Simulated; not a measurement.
# Ni2S2Hf2, r2SCAN: a self-consistent calculation at fixed positions

Program: an electronic-structure code (development build), plane waves with its own PAW datasets. The cell is a known structure type with other elements put in, then strained and with its atoms displaced. It was generated, and needn't be a real material.

## Input

Lengths are in Å, energies in eV and positions fractional. Keys for the starting density, mixing and convergence are left out.

```yaml
crystal:
  lattice:
    - [3.458559, 0.004195, 0.007419]
    - [0.004195, 3.436522, 0.021894]
    - [0.016862, 0.049758, 7.802702]
  atoms:
    - { symbol: Ni, position: [0.015453, 0.973275, 0.995961] }
    - { symbol: Ni, position: [0.497721, 0.507553, 0.012329] }
    - { symbol: S, position: [0.012906, 0.526398, 0.628699] }
    - { symbol: S, position: [0.526603, 0.985105, 0.384814] }
    - { symbol: Hf, position: [0.935014, 0.514344, 0.260384] }
    - { symbol: Hf, position: [0.555817, 0.983566, 0.781252] }
kpoints:
  mp_grid: { grid: [5, 5, 3], shift: [0.0, 0.0, 0.5] }
magnetization:
  spin_polarized: false
scf:
  occupations: { method: cold, width: 0.0848 }
  lower_state_search: "off"
hamiltonian:
  pseudopotentials: { kind: paw }
  xc: r2scan
basis:
  ecutwfc: 500
```

## Result

- Free energy: -44972.8186 eV per cell, -7495.4698 eV per atom (its zero depends on the PAW datasets)
- Energy extrapolated to zero smearing: -44972.8183 eV per cell
- Valence electrons: 100
- k-points at the start of the run: 38
- Spin: not polarised

Electrons near each atom are the smooth valence density's integral over a sphere (radii in Å: Ni 1.38, S 1.32, Hf 1.40). The spheres may overlap, only waves up to 11 Å⁻¹ are summed, and the values aren't ionic charges.

| Atom | Electrons |
|---|---|
| Ni 1 | 18.19 |
| Ni 2 | 18.15 |
| S 3 | 5.47 |
| S 4 | 5.58 |
| Hf 5 | 24.18 |
| Hf 6 | 24.24 |

Long-wave Fourier components of the smooth valence density, as its integral over the cell times exp(-iG·r), in electrons:

| h k l | d, Å | Re | Im |
|---|---|---|---|
| 0 0 1 | 7.802 | 29.9 | -0.97 |
| 0 0 2 | 3.901 | -7.93 | 8.69 |
| 1 0 0 | 3.458 | -0.44 | 12.8 |
| 0 1 0 | 3.436 | -0.16 | 7.64 |
| 1 0 1 | 3.167 | -2.65 | -28.5 |
| 0 1 1 | 3.160 | 3.96 | 35.6 |
| 1 0 -1 | 3.157 | -5.86 | 26.5 |
| 0 1 -1 | 3.130 | 4.69 | -29.9 |
| 0 0 3 | 2.601 | 22.0 | 0.11 |
| 0 1 2 | 2.595 | 0.70 | 10.3 |
| 1 0 2 | 2.594 | -4.29 | -17.6 |
| 1 0 -2 | 2.582 | 2.42 | -7.36 |
| 0 1 -2 | 2.562 | 2.03 | -10.5 |
| 1 1 0 | 2.441 | -7.74 | -0.01 |

This state isn't known to be the ground state.
